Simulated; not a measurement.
# Si4Co2Dy4, PBE +U: a self-consistent calculation at fixed positions

Program: an electronic-structure code (development build), plane waves with its own PAW datasets. The cell is strained, with displaced atoms. It was generated, and needn't be a real material.

## Input

Lengths are in Å, energies in eV and positions fractional. Keys for the starting density, mixing and convergence are left out.

```yaml
crystal:
  lattice:
    - [-0.110349, 4.174002, -0.010815]
    - [5.209609, -2.225738, 0.049941]
    - [-0.513951, 2.120171, -8.783581]
  atoms:
    - { symbol: Si, position: [0.263122, 0.226328, 0.555362] }
    - { symbol: Si, position: [0.712785, 0.709682, 0.442731] }
    - { symbol: Co, position: [0.343196, 0.917708, 0.386655], spin: 3.0 }
    - { symbol: Co, position: [0.718634, 0.105535, 0.630961], spin: 3.0 }
    - { symbol: Si, position: [0.464859, 0.870781, 0.890446] }
    - { symbol: Si, position: [0.534168, 0.164575, 0.136599] }
    - { symbol: Dy, position: [0.232615, 0.258662, 0.902571], spin: 5.0 }
    - { symbol: Dy, position: [0.851955, 0.711519, 0.100113], spin: 5.0 }
    - { symbol: Dy, position: [0.008255, 0.635521, 0.661517], spin: 5.0 }
    - { symbol: Dy, position: [0.995667, 0.355466, 0.331179], spin: 5.0 }
kpoints:
  mp_grid: { grid: [5, 4, 2], shift: [0.0, 0.0, 0.0] }
magnetization:
  spin_polarized: true
scf:
  occupations: { method: fermi_dirac }
hamiltonian:
  pseudopotentials: { kind: paw }
  xc: pbe
  hubbard:
    projectors: all-electron-ortho-atomic
    sites:
      - { species: Co, l: d, u_eff: 4.2 }
      - { species: Dy, l: f, u_eff: 3.56 }
basis:
  ecutwfc: 420
```

## Result

- Free energy: -55214.5416 eV per cell, -5521.4542 eV per atom (its zero depends on the PAW datasets)
- Energy extrapolated to zero smearing: -55214.4478 eV per cell
- Valence electrons: 130
- k-points at the start of the run: 22
- Spin: collinear
- Total spin moment of the cell: about 21.5 μB

Electrons near each atom are the smooth valence density's integral over a sphere (radii in Å: Si 1.40, Co 1.39, Dy 1.40). The spheres may overlap, only waves up to 11 Å⁻¹ are summed, and the values aren't ionic charges. The spin moments are the program's own, from other spheres that don't overlap.

| Atom | Electrons | Spin moment, μB |
|---|---|---|
| Si 1 | 3.93 | -0.01 |
| Si 2 | 3.59 | -0.01 |
| Co 3 | 16.83 | 1.65 |
| Co 4 | 16.90 | -1.49 |
| Si 5 | 3.46 | -0.01 |
| Si 6 | 3.46 | -0.03 |
| Dy 7 | 17.82 | 5.13 |
| Dy 8 | 17.82 | 5.07 |
| Dy 9 | 17.88 | 5.05 |
| Dy 10 | 17.95 | 5.01 |

Long-wave Fourier components of the smooth valence density, as its integral over the cell times exp(-iG·r), in electrons:

| h k l | d, Å | Re | Im |
|---|---|---|---|
| 0 0 1 | 8.774 | -13.6 | 0.14 |
| 0 1 0 | 5.140 | 2.13 | -3.36 |
| 0 1 -1 | 4.557 | -16.3 | -1.99 |
| 0 0 2 | 4.387 | -0.36 | -0.96 |
| 0 1 1 | 4.322 | -1.37 | 1.99 |
| 1 -1 1 | 3.864 | 38.7 | -5.68 |
| 1 -1 0 | 3.819 | -18.1 | -6.09 |
| 1 0 0 | 3.723 | 24.5 | -1.11 |
| 1 0 1 | 3.695 | -0.48 | -3.87 |
| 0 1 -2 | 3.441 | -16.6 | -1.67 |
| 1 -1 2 | 3.308 | 0.02 | -1.53 |
| 0 1 2 | 3.241 | 31.6 | 6.49 |
| 1 -1 -1 | 3.225 | 39.5 | -9.89 |
| 1 0 -1 | 3.210 | 0.43 | -1.51 |

This state isn't known to be the ground state. An open f shell has many self-consistent states, and a run often ends in a higher one.
